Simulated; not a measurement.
# CuO4Ag2, a composed functional: a self-consistent calculation at fixed positions

Program: an electronic-structure code (development build), plane waves with its own PAW datasets. The cell is a crystal's, with a point defect. It was generated, and needn't be a real material.

## Input

Lengths are in Å, energies in eV and positions fractional. Keys for the starting density, mixing and convergence are left out.

```yaml
crystal:
  lattice:
    - [1.478862, 2.669808, 0.081923]
    - [-1.615745, 2.748838, 0.072386]
    - [0.038899, 0.363366, 12.58757]
  atoms:
    - { symbol: Cu, position: [0.923947, 0.058384, 0.49161] }
    - { symbol: O, position: [0.360592, 0.327218, 0.0842] }
    - { symbol: O, position: [0.647128, 0.693875, 0.608041] }
    - { symbol: O, position: [0.335179, 0.428187, 0.433015] }
    - { symbol: O, position: [0.722562, 0.649406, 0.919945] }
    - { symbol: Ag, position: [0.361144, 0.349831, 0.246415] }
    - { symbol: Ag, position: [0.704895, 0.575096, 0.752524] }
kpoints:
  mp_grid: { grid: [7, 7, 2], shift: [0.5, 0.0, 0.0] }
magnetization:
  spin_polarized: false
scf:
  occupations: { method: gaussian, width: 0.0232 }
  lower_state_search: "off"
hamiltonian:
  pseudopotentials: { kind: paw }
  xc: { exchange: pbe, correlation: pbe }
total_charge: -1
basis:
  ecutwfc: 420
```

## Result

- Free energy: -24054.3123 eV per cell, -3436.3303 eV per atom (its zero depends on the PAW datasets)
- Energy extrapolated to zero smearing: -24054.3107 eV per cell
- Valence electrons: 82
- k-points at the start of the run: 50
- Spin: not polarised

Electrons near each atom are the smooth valence density's integral over a sphere (radii in Å: Cu 1.40, O 0.95, Ag 1.40). The spheres may overlap, only waves up to 11 Å⁻¹ are summed, and the values aren't ionic charges.

| Atom | Electrons |
|---|---|
| Cu 1 | 19.20 |
| O 2 | 5.27 |
| O 3 | 5.61 |
| O 4 | 5.69 |
| O 5 | 5.25 |
| Ag 6 | 18.07 |
| Ag 7 | 18.39 |

Long-wave Fourier components of the smooth valence density, as its integral over the cell times exp(-iG·r), in electrons:

| h k l | d, Å | Re | Im |
|---|---|---|---|
| 0 0 1 | 12.572 | -17.6 | 0.19 |
| 0 0 2 | 6.286 | -5.71 | 0.13 |
| 0 0 3 | 4.191 | -16.7 | -2.82 |
| 0 0 4 | 3.143 | 31.4 | 6.27 |
| 0 1 0 | 2.745 | -13.8 | -7.38 |
| 1 1 0 | 2.703 | 2.49 | 2.88 |
| 0 1 1 | 2.694 | -33.6 | -0.48 |
| 1 1 1 | 2.675 | 13.5 | -4.02 |
| 0 1 -1 | 2.670 | 8.97 | 6.92 |
| 1 0 0 | 2.627 | -6.01 | 8.95 |
| 1 1 -1 | 2.612 | -44.7 | 0.32 |
| 1 0 1 | 2.589 | -36.8 | -1.06 |
| 1 0 -1 | 2.553 | 14.2 | -8.37 |
| 1 1 2 | 2.537 | 15.4 | 6.54 |

This state isn't known to be the ground state.
